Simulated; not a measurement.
# SiCl5, r2SCAN: a self-consistent calculation at fixed positions

Program: an electronic-structure code (development build), plane waves with its own PAW datasets. The system is an isolated atom, molecule or cluster in a periodic box.

## Input

Lengths are in Å, energies in eV and positions fractional. Keys for the starting density, mixing and convergence are left out.

```yaml
crystal:
  lattice:
    - [12.278843, 0.0, 0.0]
    - [0.0, 12.445051, 0.0]
    - [0.0, 0.0, 12.349036]
  atoms:
    - { symbol: Si, position: [0.496241491, 0.518649661, 0.50150929] }
    - { symbol: Cl, position: [0.468812676, 0.628575027, 0.62568717] }
    - { symbol: Cl, position: [0.419294378, 0.371424973, 0.503319062] }
    - { symbol: Cl, position: [0.610200834, 0.54852695, 0.37431283] }
    - { symbol: Cl, position: [0.623547377, 0.451659269, 0.587405537] }
    - { symbol: Cl, position: [0.376452623, 0.587390379, 0.406783756] }
kpoints:
  mp_grid: { grid: [1, 1, 1], shift: [0.0, 0.0, 0.0] }
magnetization:
  spin_polarized: false
scf:
  occupations: { method: fermi_dirac }
  lower_state_search: "off"
hamiltonian:
  pseudopotentials: { kind: paw }
  xc: r2scan
basis:
  ecutwfc: 500
```

## Result

- Free energy: -6061.7642 eV per cell, -1010.2940 eV per atom (its zero depends on the PAW datasets)
- Energy extrapolated to zero smearing: -6061.6524 eV per cell
- Valence electrons: 39
- k-points at the start of the run: 1
- Spin: not polarised

Electrons near each atom are the smooth valence density's integral over a sphere (radii in Å: Si 1.40, Cl 1.28). The spheres may overlap, only waves up to 11 Å⁻¹ are summed, and the values aren't ionic charges.

| Atom | Electrons |
|---|---|
| Si 1 | 4.59 |
| Cl 2 | 6.25 |
| Cl 3 | 6.27 |
| Cl 4 | 6.21 |
| Cl 5 | 6.27 |
| Cl 6 | 6.27 |

Long-wave Fourier components of the smooth valence density, as its integral over the cell times exp(-iG·r), in electrons:

| h k l | d, Å | Re | Im |
|---|---|---|---|
| 0 1 0 | 12.445 | -31.4 | 3.94 |
| 0 0 1 | 12.349 | -31.1 | -0.04 |
| 1 0 0 | 12.279 | -30.8 | -0.37 |
| 0 1 1 | 8.766 | 26.0 | -0.64 |
| 0 1 -1 | 8.766 | 24.0 | -2.45 |
| 1 1 0 | 8.741 | 25.7 | -4.64 |
| 1 -1 0 | 8.741 | 23.4 | 2.14 |
| 1 0 1 | 8.707 | 23.6 | 0.14 |
| 1 0 -1 | 8.707 | 25.6 | 2.06 |
| 1 1 1 | 7.134 | -19.3 | 2.50 |
| 1 1 -1 | 7.134 | -21.1 | 0.89 |
| 1 -1 1 | 7.134 | -18.1 | -1.83 |
| 1 -1 -1 | 7.134 | -19.8 | -0.13 |
| 0 2 0 | 6.223 | 14.6 | -5.92 |

This state isn't known to be the ground state.
